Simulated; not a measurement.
# Ni4Sn2V2, PBEsol: a self-consistent calculation at fixed positions

Program: an electronic-structure code (development build), plane waves with its own PAW datasets. The cell is disordered. It was generated, and needn't be a real material.

## Input

Lengths are in Å, energies in eV and positions fractional. Keys for the starting density, mixing and convergence are left out.

```yaml
crystal:
  lattice:
    - [5.066835, 0.065624, 0.652787]
    - [-1.148107, 4.829902, 0.44737]
    - [-0.701645, -1.298795, 4.898579]
  atoms:
    - { symbol: Ni, position: [0.455604, 0.722122, 0.744169] }
    - { symbol: Ni, position: [0.572706, 0.837298, 0.292955] }
    - { symbol: Ni, position: [0.164482, 0.562276, 0.079956] }
    - { symbol: Ni, position: [0.063427, 0.09404, 0.200871] }
    - { symbol: Sn, position: [0.956403, 0.672383, 0.505618] }
    - { symbol: Sn, position: [0.507929, 0.317643, 0.430466] }
    - { symbol: V, position: [0.472645, 0.229746, 0.919807] }
    - { symbol: V, position: [0.952826, 0.195528, 0.691558] }
kpoints:
  mp_grid: { grid: [4, 4, 4], shift: [0.0, 0.5, 0.5] }
magnetization:
  spin_polarized: false
scf:
  occupations: { method: methfessel_paxton, width: 0.2456 }
  lower_state_search: "off"
hamiltonian:
  pseudopotentials: { kind: paw }
  xc: pbesol
basis:
  ecutwfc: 420
```

## Result

- Free energy: -40886.2254 eV per cell, -5110.7782 eV per atom (its zero depends on the PAW datasets)
- Energy extrapolated to zero smearing: -40886.2275 eV per cell
- Valence electrons: 126
- k-points at the start of the run: 32
- Spin: not polarised

Electrons near each atom are the smooth valence density's integral over a sphere (radii in Å: Ni 1.38, Sn 1.40, V 1.40). The spheres may overlap, only waves up to 11 Å⁻¹ are summed, and the values aren't ionic charges.

| Atom | Electrons |
|---|---|
| Ni 1 | 17.65 |
| Ni 2 | 17.68 |
| Ni 3 | 17.70 |
| Ni 4 | 17.61 |
| Sn 5 | 12.55 |
| Sn 6 | 12.73 |
| V 7 | 12.15 |
| V 8 | 12.13 |

Long-wave Fourier components of the smooth valence density, as the integral over the cell of the density times exp(-iG·r), in electrons:

| h k l | d, Å | Re | Im |
|---|---|---|---|
| 0 0 1 | 5.069 | -1.61 | -11.5 |
| 1 0 0 | 4.996 | -7.60 | -12.5 |
| 0 1 0 | 4.835 | -0.69 | 5.59 |
| 1 -1 0 | 3.905 | 2.21 | 23.2 |
| 0 1 -1 | 3.761 | -3.70 | 3.10 |
| 1 0 -1 | 3.640 | 5.85 | -10.1 |
| 1 0 1 | 3.482 | 0.15 | -29.1 |
| 0 1 1 | 3.284 | -1.40 | -16.4 |
| 1 -1 1 | 3.211 | -6.91 | 0.12 |
| 1 1 0 | 3.161 | 0.49 | -2.79 |
| 1 -1 -1 | 2.988 | -5.14 | 16.9 |
| 1 1 -1 | 2.834 | -4.21 | -4.65 |
| 1 1 1 | 2.552 | 6.78 | 18.9 |
| 0 0 2 | 2.534 | -16.7 | -6.14 |

This state isn't known to be the ground state. Spin polarisation was switched off, and a magnetic state may lie much lower.
